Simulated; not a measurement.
# Co6O8, PBE: a self-consistent calculation at fixed positions

Program: an electronic-structure code (development build), plane waves with its own PAW datasets. The cell is strained, with displaced atoms. It was generated, and needn't be a real material.

## Input

Lengths are in Å, energies in eV and positions fractional. Keys for the starting density, mixing and convergence are left out.

```yaml
crystal:
  lattice:
    - [-0.000589, 4.096522, 4.104003]
    - [4.09671, -0.002264, 4.105678]
    - [4.095262, 4.096749, -0.000817]
  atoms:
    - { symbol: Co, position: [0.120164, 0.123712, 0.125928] }
    - { symbol: Co, position: [0.855938, 0.883776, 0.894618] }
    - { symbol: Co, position: [0.508407, 0.48807, 0.499732] }
    - { symbol: Co, position: [0.008876, 0.498987, 0.499549] }
    - { symbol: Co, position: [0.501566, 0.493258, 0.008171] }
    - { symbol: Co, position: [0.502238, 0.006628, 0.496644] }
    - { symbol: O, position: [0.250303, 0.259312, 0.267756] }
    - { symbol: O, position: [0.294289, 0.741612, 0.72345] }
    - { symbol: O, position: [0.248161, 0.262055, 0.719333] }
    - { symbol: O, position: [0.724588, 0.29041, 0.751343] }
    - { symbol: O, position: [0.707394, 0.265337, 0.274553] }
    - { symbol: O, position: [0.731038, 0.735301, 0.744298] }
    - { symbol: O, position: [0.252895, 0.718615, 0.279404] }
    - { symbol: O, position: [0.746105, 0.732552, 0.284439] }
kpoints:
  mp_grid: { grid: [4, 4, 4], shift: [0.0, 0.0, 0.0] }
magnetization:
  spin_polarized: false
scf:
  occupations: { method: fermi_dirac }
  lower_state_search: "off"
hamiltonian:
  pseudopotentials: { kind: paw }
  xc: pbe
basis:
  ecutwfc: 420
```

## Result

- Free energy: -35288.8039 eV per cell, -2520.6289 eV per atom (its zero depends on the PAW datasets)
- Energy extrapolated to zero smearing: -35288.5431 eV per cell
- Valence electrons: 150
- k-points at the start of the run: 36
- Spin: not polarised

Electrons near each atom are the smooth valence density's integral over a sphere (radii in Å: Co 1.39, O 0.95). The spheres may overlap, only waves up to 11 Å⁻¹ are summed, and the values aren't ionic charges.

| Atom | Electrons |
|---|---|
| Co 1 | 17.00 |
| Co 2 | 16.89 |
| Co 3 | 17.66 |
| Co 4 | 17.60 |
| Co 5 | 17.44 |
| Co 6 | 17.51 |
| O 7 | 5.65 |
| O 8 | 5.61 |
| O 9 | 5.67 |
| O 10 | 5.67 |
| O 11 | 5.72 |
| O 12 | 5.64 |
| O 13 | 5.66 |
| O 14 | 5.66 |

Long-wave Fourier components of the smooth valence density, as its integral over the cell times exp(-iG·r), in electrons:

| h k l | d, Å | Re | Im |
|---|---|---|---|
| 0 1 0 | 4.736 | -12.9 | -2.85 |
| 0 0 1 | 4.734 | -13.1 | -2.40 |
| 1 0 0 | 4.734 | -14.2 | 1.67 |
| 1 1 1 | 4.733 | 13.8 | -1.48 |
| 1 1 0 | 4.105 | -0.47 | 1.27 |
| 1 0 1 | 4.098 | 0.41 | 1.12 |
| 0 1 1 | 4.096 | 2.64 | 0.56 |
| 0 1 -1 | 2.901 | 25.3 | 1.00 |
| 1 2 1 | 2.900 | -25.2 | 1.16 |
| 1 0 -1 | 2.899 | 25.0 | 4.65 |
| 2 1 1 | 2.899 | -25.2 | -2.10 |
| 1 -1 0 | 2.898 | 25.2 | 0.05 |
| 1 1 2 | 2.896 | -24.9 | 3.58 |
| 1 2 0 | 2.475 | -36.6 | -1.62 |

This state isn't known to be the ground state.
